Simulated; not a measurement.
# Na2O6B2, a composed functional: a self-consistent calculation at fixed positions

Program: an electronic-structure code (development build), plane waves with its own PAW datasets. The cell is a known structure type with other elements put in, then strained and with its atoms displaced. It was generated, and needn't be a real material.

## Input

Lengths are in Å, energies in eV and positions fractional. Keys for the starting density, mixing and convergence are left out.

```yaml
crystal:
  lattice:
    - [2.304818, 4.005647, -0.000226]
    - [-2.308374, 4.0077, 0.002174]
    - [-2.30975, 1.337781, 4.92564]
  atoms:
    - { symbol: Na, position: [0.00582, 0.020232, 0.00367] }
    - { symbol: Na, position: [0.510171, 0.968739, 0.494017] }
    - { symbol: O, position: [0.968866, 0.800524, 0.730501] }
    - { symbol: O, position: [0.26032, 0.180473, 0.740681] }
    - { symbol: O, position: [0.535313, 0.493184, 0.732927] }
    - { symbol: O, position: [0.049938, 0.189619, 0.258351] }
    - { symbol: O, position: [0.740231, 0.795345, 0.246032] }
    - { symbol: O, position: [0.454722, 0.517003, 0.241339] }
    - { symbol: B, position: [0.233204, 0.521278, 0.740279] }
    - { symbol: B, position: [0.733825, 0.530452, 0.238684] }
kpoints:
  mp_grid: { grid: [3, 3, 2], shift: [0, 0, 0] }
magnetization:
  spin_polarized: false
scf:
  occupations: { method: methfessel_paxton, width: 0.2891 }
hamiltonian:
  pseudopotentials: { kind: paw }
  xc: { exchange: pbesol, correlation: pbesol, exx: { coeff: 0.088 } }
basis:
  ecutwfc: 420
```

## Result

The hybrid ran on the mesh above. Its free energy and density were then corrected to a 5×5×4 mesh, by adding the change that a PBEsol run showed between the two meshes.

- Free energy: -6622.1069 eV per cell, -662.2107 eV per atom (its zero depends on the PAW datasets)
- Valence electrons: 60
- k-points at the start of the run: 10
- Spin: not polarised

Electrons near each atom are the smooth valence density's integral over a sphere (radii in Å: Na 1.40, O 0.95, B 1.15). The spheres may overlap, only waves up to 11 Å⁻¹ are summed, and the values aren't ionic charges.

| Atom | Electrons |
|---|---|
| Na 1 | 9.39 |
| Na 2 | 9.50 |
| O 3 | 5.85 |
| O 4 | 5.56 |
| O 5 | 5.72 |
| O 6 | 5.61 |
| O 7 | 5.84 |
| O 8 | 5.73 |
| B 9 | 5.72 |
| B 10 | 5.80 |

Long-wave Fourier components of the smooth valence density, as the integral over the cell of the density times exp(-iG·r), in electrons:

| h k l | d, Å | Re | Im |
|---|---|---|---|
| 0 0 1 | 4.924 | -1.40 | -0.56 |
| 1 1 0 | 3.866 | 1.12 | -2.87 |
| 0 1 1 | 3.862 | 0.80 | -2.29 |
| 1 0 0 | 3.857 | -0.62 | -0.64 |
| 1 1 1 | 3.523 | 5.81 | 0.31 |
| 1 0 -1 | 3.516 | 5.89 | -0.84 |
| 0 1 0 | 3.515 | 8.23 | 1.73 |
| 1 1 -1 | 2.715 | 19.0 | -1.09 |
| 0 1 2 | 2.715 | 18.2 | 0.80 |
| 1 0 1 | 2.711 | 18.5 | 0.05 |
| 0 0 2 | 2.462 | -11.8 | -2.41 |
| 1 1 2 | 2.378 | 0.33 | -2.61 |
| 1 0 -2 | 2.377 | 0.40 | 0.75 |
| 0 1 -1 | 2.375 | -0.56 | -1.78 |

This state isn't known to be the ground state.
